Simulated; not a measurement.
# Ag4Sb4Ba4, PBE: a self-consistent calculation at fixed positions

Program: an electronic-structure code (development build), plane waves with its own PAW datasets. The cell is strained, with displaced atoms. It was generated, and needn't be a real material.

## Input

Lengths are in Å, energies in eV and positions fractional. Keys for the starting density, mixing and convergence are left out.

```yaml
crystal:
  lattice:
    - [7.343492, 4.246659, -0.017866]
    - [-2.451518, 4.253045, 0.055382]
    - [2.376502, 4.331064, 9.477838]
  atoms:
    - { symbol: Ag, position: [0.994619, 0.964579, 0.006206] }
    - { symbol: Ag, position: [0.521853, 0.50792, 0.995838] }
    - { symbol: Ag, position: [0.266019, 0.227883, 0.493949] }
    - { symbol: Ag, position: [0.722276, 0.741408, 0.516361] }
    - { symbol: Sb, position: [0.307484, 0.641288, 0.720727] }
    - { symbol: Sb, position: [0.78958, 0.123537, 0.754152] }
    - { symbol: Sb, position: [0.21327, 0.838018, 0.264551] }
    - { symbol: Sb, position: [0.714054, 0.372546, 0.247414] }
    - { symbol: Ba, position: [0.042588, 0.404979, 0.238665] }
    - { symbol: Ba, position: [0.526576, 0.859754, 0.267503] }
    - { symbol: Ba, position: [0.474818, 0.104418, 0.742949] }
    - { symbol: Ba, position: [0.972926, 0.631622, 0.751849] }
kpoints:
  mp_grid: { grid: [3, 4, 2], shift: [0.5, 0.0, 0.5] }
magnetization:
  spin_polarized: false
scf:
  occupations: { method: fermi_dirac }
  lower_state_search: "off"
hamiltonian:
  pseudopotentials: { kind: paw }
  xc: pbe
basis:
  ecutwfc: 420
```

## Result

- Free energy: -80092.3374 eV per cell, -6674.3614 eV per atom (its zero depends on the PAW datasets)
- Energy extrapolated to zero smearing: -80092.2405 eV per cell
- Valence electrons: 176
- k-points at the start of the run: 12
- Spin: not polarised

Electrons near each atom are the smooth valence density's integral over a sphere (radii in Å: Ag 1.40, Sb 1.40, Ba 1.40). The spheres may overlap, only waves up to 11 Å⁻¹ are summed, and the values aren't ionic charges.

| Atom | Electrons |
|---|---|
| Ag 1 | 17.87 |
| Ag 2 | 17.85 |
| Ag 3 | 17.86 |
| Ag 4 | 17.87 |
| Sb 5 | 13.30 |
| Sb 6 | 13.28 |
| Sb 7 | 13.32 |
| Sb 8 | 13.28 |
| Ba 9 | 7.61 |
| Ba 10 | 7.63 |
| Ba 11 | 7.61 |
| Ba 12 | 7.59 |

Long-wave Fourier components of the smooth valence density, as the integral over the cell of the density times exp(-iG·r), in electrons:

| h k l | d, Å | Re | Im |
|---|---|---|---|
| 0 0 1 | 9.457 | -3.82 | 0.82 |
| 1 0 0 | 7.752 | -6.33 | 2.62 |
| 1 0 1 | 7.728 | 3.53 | 4.50 |
| 1 0 -1 | 5.070 | 10.3 | 9.01 |
| 1 0 2 | 5.050 | -1.58 | 0.58 |
| 0 1 1 | 4.777 | -2.71 | 4.62 |
| 0 0 2 | 4.729 | -8.05 | -4.28 |
| 0 1 0 | 4.725 | -0.51 | 9.00 |
| 1 1 1 | 4.251 | 28.2 | 3.85 |
| 1 -1 0 | 4.245 | 21.9 | -3.62 |
| 2 0 1 | 4.242 | 31.1 | -0.50 |
| 0 1 2 | 3.916 | 6.13 | 4.06 |
| 1 -1 -1 | 3.905 | 21.2 | -6.40 |
| 1 1 2 | 3.903 | -19.3 | -3.35 |

This state isn't known to be the ground state.
